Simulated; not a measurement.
# Ni4Dy3, r2SCAN: a self-consistent calculation at fixed positions

Program: an electronic-structure code (development build), plane waves with its own PAW datasets. The cell is a crystal's, with a point defect. It was generated, and needn't be a real material.

## Input

Lengths are in Å, energies in eV and positions fractional. Keys for the starting density, mixing and convergence are left out.

```yaml
crystal:
  lattice:
    - [6.759452, 3.413801, -0.043459]
    - [0.028777, 6.770047, -0.005372]
    - [-0.020387, -0.002686, 3.34007]
  atoms:
    - { symbol: Ni, position: [0.261213, 0.112322, 0.509674] }
    - { symbol: Ni, position: [0.27412, 0.617, 0.501349] }
    - { symbol: Ni, position: [0.761588, 0.333481, 0.515148] }
    - { symbol: Ni, position: [0.756985, 0.854955, 0.504356] }
    - { symbol: Dy, position: [0.969409, 0.030731, 0.073434] }
    - { symbol: Dy, position: [0.067485, 0.498075, 0.994117] }
    - { symbol: Dy, position: [0.486075, 0.772061, 0.050173] }
kpoints:
  mp_grid: { grid: [3, 3, 5], shift: [0.0, 0.5, 0.5] }
magnetization:
  spin_polarized: false
scf:
  occupations: { method: fermi_dirac, width: 0.0139 }
hamiltonian:
  pseudopotentials: { kind: paw }
  xc: r2scan
basis:
  ecutwfc: 500
```

## Result

- Free energy: -55218.9157 eV per cell, -7888.4165 eV per atom (its zero depends on the PAW datasets)
- Energy extrapolated to zero smearing: -55218.8999 eV per cell
- Valence electrons: 132
- k-points at the start of the run: 23
- Spin: not polarised

Electrons near each atom are the smooth valence density's integral over a sphere (radii in Å: Ni 1.38, Dy 1.40). The spheres may overlap, only waves up to 11 Å⁻¹ are summed, and the values aren't ionic charges.

| Atom | Electrons |
|---|---|
| Ni 1 | 17.47 |
| Ni 2 | 17.48 |
| Ni 3 | 17.40 |
| Ni 4 | 17.37 |
| Dy 5 | 17.98 |
| Dy 6 | 17.89 |
| Dy 7 | 17.90 |

Long-wave Fourier components of the smooth valence density, as its integral over the cell times exp(-iG·r), in electrons:

| h k l | d, Å | Re | Im |
|---|---|---|---|
| 1 0 0 | 6.745 | 14.2 | -5.33 |
| 1 1 0 | 6.071 | 2.90 | -10.3 |
| 0 1 0 | 6.030 | 4.32 | 12.7 |
| 2 1 0 | 3.760 | 0.80 | 26.9 |
| 1 -1 0 | 3.731 | -3.63 | 28.0 |
| 1 2 0 | 3.385 | -16.4 | -20.4 |
| 2 0 0 | 3.372 | -21.4 | 6.98 |
| 0 0 1 | 3.340 | -18.8 | -7.01 |
| 2 2 0 | 3.036 | 18.3 | -7.18 |
| 0 2 0 | 3.015 | 5.26 | -3.06 |
| 1 0 -1 | 3.008 | 11.7 | -3.03 |
| 1 0 1 | 2.979 | 12.0 | -5.28 |
| 1 1 -1 | 2.935 | 0.32 | -1.37 |
| 0 1 1 | 2.927 | 2.36 | 3.73 |

This state isn't known to be the ground state.
